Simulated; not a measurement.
# Al2F6H6Ga2, a composed functional: a self-consistent calculation at fixed positions

Program: an electronic-structure code (development build), plane waves with its own PAW datasets. The cell is disordered. It was generated, and needn't be a real material.

## Input

Lengths are in Å, energies in eV and positions fractional. Keys for the starting density, mixing and convergence are left out.

```yaml
crystal:
  lattice:
    - [5.829618, -0.035037, -1.589444]
    - [0.419895, 4.952312, -1.409834]
    - [4.07801, -1.09101, 4.978691]
  atoms:
    - { symbol: Al, position: [0.844201, 0.969844, 0.113473] }
    - { symbol: Al, position: [0.325298, 0.871008, 0.155956] }
    - { symbol: F, position: [0.598432, 0.564705, 0.244059] }
    - { symbol: F, position: [0.947098, 0.387648, 0.983401] }
    - { symbol: F, position: [0.866258, 0.552885, 0.780397] }
    - { symbol: F, position: [0.379526, 0.34413, 0.179235] }
    - { symbol: H, position: [0.525322, 0.541206, 0.759209] }
    - { symbol: H, position: [0.902871, 0.747073, 0.383184] }
    - { symbol: H, position: [0.045379, 0.716584, 0.609123] }
    - { symbol: H, position: [0.18689, 0.619732, 0.745959] }
    - { symbol: Ga, position: [0.313152, 0.973788, 0.643083] }
    - { symbol: Ga, position: [0.726602, 0.124254, 0.751872] }
    - { symbol: H, position: [0.550441, 0.463216, 0.486894] }
    - { symbol: H, position: [0.113567, 0.546223, 0.123565] }
    - { symbol: F, position: [0.204954, 0.338803, 0.499382] }
    - { symbol: F, position: [0.872608, 0.42208, 0.399996] }
kpoints:
  mp_grid: { grid: [4, 4, 4], shift: [0.0, 0.0, 0.0] }
magnetization:
  spin_polarized: false
scf:
  occupations: { method: tetrahedron }
  lower_state_search: "off"
hamiltonian:
  pseudopotentials: { kind: paw }
  xc:
    exchange: { pbe: { weight: 1.0, kappa: 1.205, mu: 0.2418 } }
    correlation: { pbe: { weight: 1.0, beta: 0.0625 } }
basis:
  ecutwfc: 420
```

## Result

- Free energy: -13634.7311 eV per cell, -852.1707 eV per atom (its zero depends on the PAW datasets)
- Valence electrons: 80
- k-points at the start of the run: 36
- Spin: not polarised

Electrons near each atom are the smooth valence density's integral over a sphere (radii in Å: Al 1.40, F 0.96, H 0.66, Ga 1.40). The spheres may overlap, only waves up to 11 Å⁻¹ are summed, and the values aren't ionic charges.

| Atom | Electrons |
|---|---|
| Al 1 | 1.55 |
| Al 2 | 1.52 |
| F 3 | 6.62 |
| F 4 | 6.63 |
| F 5 | 6.64 |
| F 6 | 6.62 |
| H 7 | 0.52 |
| H 8 | 0.48 |
| H 9 | 0.46 |
| H 10 | 0.47 |
| Ga 11 | 11.59 |
| Ga 12 | 11.52 |
| H 13 | 0.39 |
| H 14 | 0.43 |
| F 15 | 6.62 |
| F 16 | 6.59 |

Long-wave Fourier components of the smooth valence density, as its integral over the cell times exp(-iG·r), in electrons:

| h k l | d, Å | Re | Im |
|---|---|---|---|
| 0 0 1 | 5.435 | -7.17 | 9.48 |
| 1 0 0 | 5.250 | 1.84 | 4.66 |
| 1 0 1 | 5.228 | -2.85 | 15.5 |
| 0 1 0 | 4.651 | -11.7 | -15.4 |
| 0 1 -1 | 4.601 | -5.43 | -18.8 |
| 1 1 0 | 4.197 | -8.61 | -11.3 |
| 1 -1 1 | 3.634 | 1.95 | -17.7 |
| 1 1 1 | 3.334 | 3.63 | 3.76 |
| 1 1 -1 | 3.309 | 4.11 | 6.65 |
| 1 0 -1 | 3.106 | 5.74 | 2.73 |
| 1 0 2 | 3.092 | -3.96 | -0.94 |
| 1 -1 0 | 3.039 | -10.1 | -5.88 |
| 1 -1 2 | 3.003 | -6.07 | 2.39 |
| 2 0 1 | 2.989 | 7.90 | -14.0 |

This state isn't known to be the ground state.
